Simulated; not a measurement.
# Ce4Bi2O4, PBE: a self-consistent calculation at fixed positions

Program: an electronic-structure code (development build), plane waves with its own PAW datasets. The cell is a slab in vacuum. It was generated, and needn't be a real material.

## Input

Lengths are in Å, energies in eV and positions fractional. Keys for the starting density, mixing and convergence are left out.

```yaml
crystal:
  lattice:
    - [4.036576, 0.0, 0.0]
    - [1.913249, -6.982454, 0.0]
    - [0.0, 0.0, 16.267643]
  atoms:
    - { symbol: Ce, position: [0.283197, 0.400809, 0.103049], spin: 1.0 }
    - { symbol: Ce, position: [0.302455, 0.501797, 0.351475], spin: -1.0 }
    - { symbol: Ce, position: [0.663816, 0.798939, 0.173696], spin: 1.0 }
    - { symbol: Ce, position: [0.598752, 0.97372, 0.425125], spin: -1.0 }
    - { symbol: Bi, position: [0.033935, 0.021092, 0.035859], spin: 0.0 }
    - { symbol: Bi, position: [0.944135, 0.181244, 0.271493], spin: 0.0 }
    - { symbol: O, position: [0.20635, 0.614561, 0.218949], spin: 0.0 }
    - { symbol: O, position: [0.154031, 0.808171, 0.443795], spin: 0.0 }
    - { symbol: O, position: [0.729577, 0.529974, 0.093674], spin: 0.0 }
    - { symbol: O, position: [0.693042, 0.730688, 0.331797], spin: 0.0 }
kpoints:
  mp_grid: { grid: [5, 3, 1], shift: [0.5, 0.0, 0.0] }
magnetization:
  spin_polarized: true
scf:
  occupations: { method: fermi_dirac, width: 0.0596 }
hamiltonian:
  pseudopotentials: { kind: paw }
  xc: pbe
basis:
  ecutwfc: 420
```

## Result

- Free energy: -53376.3578 eV per cell, -5337.6358 eV per atom (its zero depends on the PAW datasets)
- Energy extrapolated to zero smearing: -53376.2346 eV per cell
- Valence electrons: 102
- k-points at the start of the run: 8
- Spin: collinear
- Total spin moment of the cell: about -0.5 μB

Electrons near each atom are the smooth valence density's integral over a sphere (radii in Å: Ce 1.40, Bi 1.40, O 0.95). The spheres may overlap, only waves up to 11 Å⁻¹ are summed, and the values aren't ionic charges. The spin moments are the program's own, from other spheres that don't overlap.

| Atom | Electrons | Spin moment, μB |
|---|---|---|
| Ce 1 | 9.40 | 0.58 |
| Ce 2 | 9.27 | -0.75 |
| Ce 3 | 9.28 | 0.62 |
| Ce 4 | 9.36 | -0.71 |
| Bi 5 | 12.85 | 0.01 |
| Bi 6 | 12.94 | 0.03 |
| O 7 | 5.64 | -0.01 |
| O 8 | 5.58 | 0.03 |
| O 9 | 5.70 | -0.03 |
| O 10 | 5.59 | 0.02 |

Long-wave Fourier components of the smooth valence density, as its integral over the cell times exp(-iG·r), in electrons:

| h k l | d, Å | Re | Im |
|---|---|---|---|
| 0 0 1 | 16.268 | 7.33 | -65.9 |
| 0 0 2 | 8.134 | -2.80 | -1.12 |
| 0 1 0 | 6.982 | 4.95 | 7.72 |
| 0 1 1 | 6.416 | 1.81 | -3.65 |
| 0 1 -1 | 6.416 | -7.20 | -12.5 |
| 0 0 3 | 5.423 | 8.14 | -20.2 |
| 0 1 2 | 5.298 | 10.7 | 9.01 |
| 0 1 -2 | 5.298 | 16.5 | -4.64 |
| 0 1 3 | 4.283 | 10.6 | -11.1 |
| 0 1 -3 | 4.283 | -2.81 | -8.19 |
| 0 0 4 | 4.067 | -2.43 | -7.52 |
| 1 0 0 | 3.893 | 9.26 | -1.06 |
| 1 1 0 | 3.862 | 6.46 | 1.03 |
| 1 0 1 | 3.786 | 10.7 | -3.79 |

This state isn't known to be the ground state. An open f shell has many self-consistent states, and a run often ends in a higher one.
